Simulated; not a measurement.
# Os2Ga4, PBE: a self-consistent calculation at fixed positions

Program: an electronic-structure code (development build), plane waves with its own PAW datasets. The cell matches entry 1522721 of the Crystallography Open Database, at 1.020 times its volume per atom.

## Input

Lengths are in Å, energies in eV and positions fractional. Keys for the starting density, mixing and convergence are left out.

```yaml
crystal:
  lattice:
    - [0.0, 4.771116, 0.0]
    - [0.0, -2.385558, 4.40221]
    - [4.148053, 2.385558, 0.0]
  atoms:
    - { symbol: Os, position: [0.0, 0.0, 0.0] }
    - { symbol: Os, position: [0.25, 0.5, 0.5] }
    - { symbol: Ga, position: [0.67, 0.0, 0.66] }
    - { symbol: Ga, position: [0.33, 0.0, 0.34] }
    - { symbol: Ga, position: [0.58, 0.5, 0.84] }
    - { symbol: Ga, position: [0.92, 0.5, 0.16] }
kpoints:
  mp_grid: { grid: [5, 4, 4], shift: [0.0, 0.0, 0.5] }
magnetization:
  spin_polarized: false
scf:
  occupations: { method: fermi_dirac }
  lower_state_search: "off"
hamiltonian:
  pseudopotentials: { kind: paw }
  xc: pbe
basis:
  ecutwfc: 420
```

## Result

- Free energy: -37902.0350 eV per cell, -6317.0058 eV per atom (its zero depends on the PAW datasets)
- Energy extrapolated to zero smearing: -37902.0337 eV per cell
- Valence electrons: 84
- k-points at the start of the run: 40
- Spin: not polarised

Electrons near each atom are the smooth valence density's integral over a sphere (radii in Å: Os 1.40, Ga 1.40). The spheres may overlap, only waves up to 11 Å⁻¹ are summed, and the values aren't ionic charges.

| Atom | Electrons |
|---|---|
| Os 1 | 14.92 |
| Os 2 | 14.92 |
| Ga 3 | 12.45 |
| Ga 4 | 12.45 |
| Ga 5 | 12.45 |
| Ga 6 | 12.45 |

Long-wave Fourier components of the smooth valence density, as its integral over the cell times exp(-iG·r), in electrons:

| h k l | d, Å | Re | Im |
|---|---|---|---|
| 1 0 0 | 3.744 | 1.29 | -1.29 |
| 1 0 1 | 3.744 | 1.29 | 1.29 |
| 1 -1 0 | 3.744 | 1.29 | 1.29 |
| 1 -1 1 | 3.744 | 1.29 | -1.29 |
| 0 1 1 | 3.019 | -1.16 | 0.00 |
| 0 1 -1 | 3.019 | -1.16 | 0.00 |
| 1 1 0 | 2.393 | -0.75 | -0.75 |
| 1 1 1 | 2.393 | -0.75 | 0.75 |
| 1 -2 0 | 2.393 | -0.75 | 0.75 |
| 1 -2 1 | 2.393 | -0.75 | -0.75 |
| 1 0 2 | 2.309 | 21.9 | -21.9 |
| 1 0 -1 | 2.309 | 21.9 | 21.9 |
| 1 -1 2 | 2.309 | 21.9 | 21.9 |
| 1 -1 -1 | 2.309 | 21.9 | -21.9 |

This state isn't known to be the ground state.
